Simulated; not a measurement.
# Hf2Rh, r2SCAN: a self-consistent calculation at fixed positions

Program: an electronic-structure code (development build), plane waves with its own PAW datasets. The cell is a slab in vacuum. It was generated, and needn't be a real material.

## Input

Lengths are in Å, energies in eV and positions fractional. Keys for the starting density, mixing and convergence are left out.

```yaml
crystal:
  lattice:
    - [3.523718, 0.0, 0.0]
    - [1.642936, 5.927224, 0.0]
    - [0.0, 0.0, 11.989937]
  atoms:
    - { symbol: Hf, position: [0.361344, 0.380089, 0.054678] }
    - { symbol: Hf, position: [0.639899, 0.785699, 0.13606] }
    - { symbol: Rh, position: [0.955506, 0.115558, 0.20617], spin: -2.96 }
kpoints:
  mp_grid: { grid: [5, 3, 1], shift: [0.5, 0.0, 0.0] }
magnetization:
  spin_polarized: true
scf:
  occupations: { method: cold, width: 0.048 }
hamiltonian:
  pseudopotentials: { kind: paw }
  xc: r2scan
basis:
  ecutwfc: 500
```

## Result

- Free energy: -37876.5323 eV per cell, -12625.5108 eV per atom (its zero depends on the PAW datasets)
- Valence electrons: 69
- Spin: collinear
- Total spin moment of the cell: about -1.0 μB

Electrons near each atom are the smooth valence density's integral over a sphere (radii in Å: Hf 1.40, Rh 1.40). The spheres may overlap, only waves up to 11 Å⁻¹ are summed, and the values aren't ionic charges. The spin moments are the program's own, from other spheres that don't overlap.

| Atom | Electrons | Spin moment, μB |
|---|---|---|
| Hf 1 | 23.65 | -0.33 |
| Hf 2 | 23.68 | -0.02 |
| Rh 3 | 16.05 | -0.12 |

Long-wave Fourier components of the smooth valence density, as its integral over the cell times exp(-iG·r), in electrons:

| h k l | d, Å | Re | Im |
|---|---|---|---|
| 0 0 1 | 11.990 | 44.7 | -43.4 |
| 0 0 2 | 5.995 | 1.80 | -45.5 |
| 0 1 0 | 5.927 | -0.42 | -3.21 |
| 0 1 1 | 5.313 | -7.21 | -11.3 |
| 0 1 -1 | 5.313 | -11.0 | 6.02 |
| 0 1 2 | 4.215 | -14.6 | -6.25 |
| 0 1 -2 | 4.215 | -27.0 | -5.89 |
| 0 0 3 | 3.997 | -16.4 | -19.9 |
| 1 0 0 | 3.396 | -12.3 | 3.34 |
| 1 1 0 | 3.359 | -6.75 | 5.03 |
| 0 1 3 | 3.314 | -12.8 | -0.47 |
| 0 1 -3 | 3.314 | -21.0 | -31.1 |
| 1 0 1 | 3.267 | -6.63 | -0.85 |
| 1 0 -1 | 3.267 | -24.2 | -5.04 |

This state isn't known to be the ground state.
